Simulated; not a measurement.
# Cl8Lu4Zn2, a composed functional: a self-consistent calculation at fixed positions

Program: an electronic-structure code (development build), plane waves with its own PAW datasets. The cell is a known structure type with other elements put in, at an estimated volume. It was generated, and needn't be a real material.

## Input

Lengths are in Å, energies in eV and positions fractional. Keys for the starting density, mixing and convergence are left out.

```yaml
crystal:
  lattice:
    - [0.0, 5.532508, 5.532508]
    - [5.532508, 0.0, 5.532508]
    - [5.532508, 5.532508, 0.0]
  atoms:
    - { symbol: Cl, position: [0.25286, 0.25286, 0.25286] }
    - { symbol: Cl, position: [0.25858, 0.74714, 0.74714] }
    - { symbol: Cl, position: [0.25286, 0.25286, 0.74142] }
    - { symbol: Cl, position: [0.74714, 0.25858, 0.74714] }
    - { symbol: Cl, position: [0.74142, 0.25286, 0.25286] }
    - { symbol: Cl, position: [0.74714, 0.74714, 0.74714] }
    - { symbol: Cl, position: [0.25286, 0.74142, 0.25286] }
    - { symbol: Cl, position: [0.74714, 0.74714, 0.25858] }
    - { symbol: Lu, position: [0.5, 0.5, 0.5] }
    - { symbol: Lu, position: [0.0, 0.5, 0.5] }
    - { symbol: Lu, position: [0.5, 0.5, 0.0] }
    - { symbol: Lu, position: [0.5, 0.0, 0.5] }
    - { symbol: Zn, position: [0.125, 0.125, 0.125] }
    - { symbol: Zn, position: [0.875, 0.875, 0.875] }
kpoints:
  mp_grid: { grid: [3, 3, 3], shift: [0.0, 0.0, 0.0] }
magnetization:
  spin_polarized: false
scf:
  occupations: { method: cold, width: 0.2507 }
  lower_state_search: "off"
hamiltonian:
  pseudopotentials: { kind: paw }
  xc:
    exchange: { pbe: { weight: 1.0, kappa: 0.731, mu: 0.126 } }
    correlation: lyp
basis:
  ecutwfc: 420
```

## Result

- Free energy: -73400.5490 eV per cell, -5242.8964 eV per atom (its zero depends on the PAW datasets)
- Energy extrapolated to zero smearing: -73400.5629 eV per cell
- Valence electrons: 180
- k-points at the start of the run: 4
- Spin: not polarised

Electrons near each atom are the smooth valence density's integral over a sphere (radii in Å: Cl 1.28, Lu 1.40, Zn 1.40). The spheres may overlap, only waves up to 11 Å⁻¹ are summed, and the values aren't ionic charges.

| Atom | Electrons |
|---|---|
| Cl 1 | 6.27 |
| Cl 2 | 6.27 |
| Cl 3 | 6.27 |
| Cl 4 | 6.27 |
| Cl 5 | 6.27 |
| Cl 6 | 6.27 |
| Cl 7 | 6.27 |
| Cl 8 | 6.27 |
| Lu 9 | 22.89 |
| Lu 10 | 22.89 |
| Lu 11 | 22.89 |
| Lu 12 | 22.89 |
| Zn 13 | 11.26 |
| Zn 14 | 11.26 |

Long-wave Fourier components of the smooth valence density, as its integral over the cell times exp(-iG·r), in electrons:

| h k l | d, Å | Re | Im |
|---|---|---|---|
| 0 0 1 | 6.388 | -30.9 | 0.00 |
| 0 1 0 | 6.388 | -30.9 | 0.00 |
| 1 0 0 | 6.388 | -30.9 | 0.00 |
| 1 1 1 | 6.388 | 30.9 | 0.00 |
| 0 1 -1 | 3.912 | 19.3 | 0.00 |
| 1 0 -1 | 3.912 | 19.3 | 0.00 |
| 1 1 2 | 3.912 | -19.3 | 0.00 |
| 1 2 1 | 3.912 | -19.3 | 0.00 |
| 1 -1 0 | 3.912 | 19.3 | 0.00 |
| 2 1 1 | 3.912 | -19.3 | 0.00 |
| 0 1 2 | 3.336 | -48.6 | 0.00 |
| 0 2 1 | 3.336 | -48.6 | 0.00 |
| 1 0 2 | 3.336 | -48.6 | 0.00 |
| 1 2 2 | 3.336 | -48.6 | 0.00 |

This state isn't known to be the ground state.
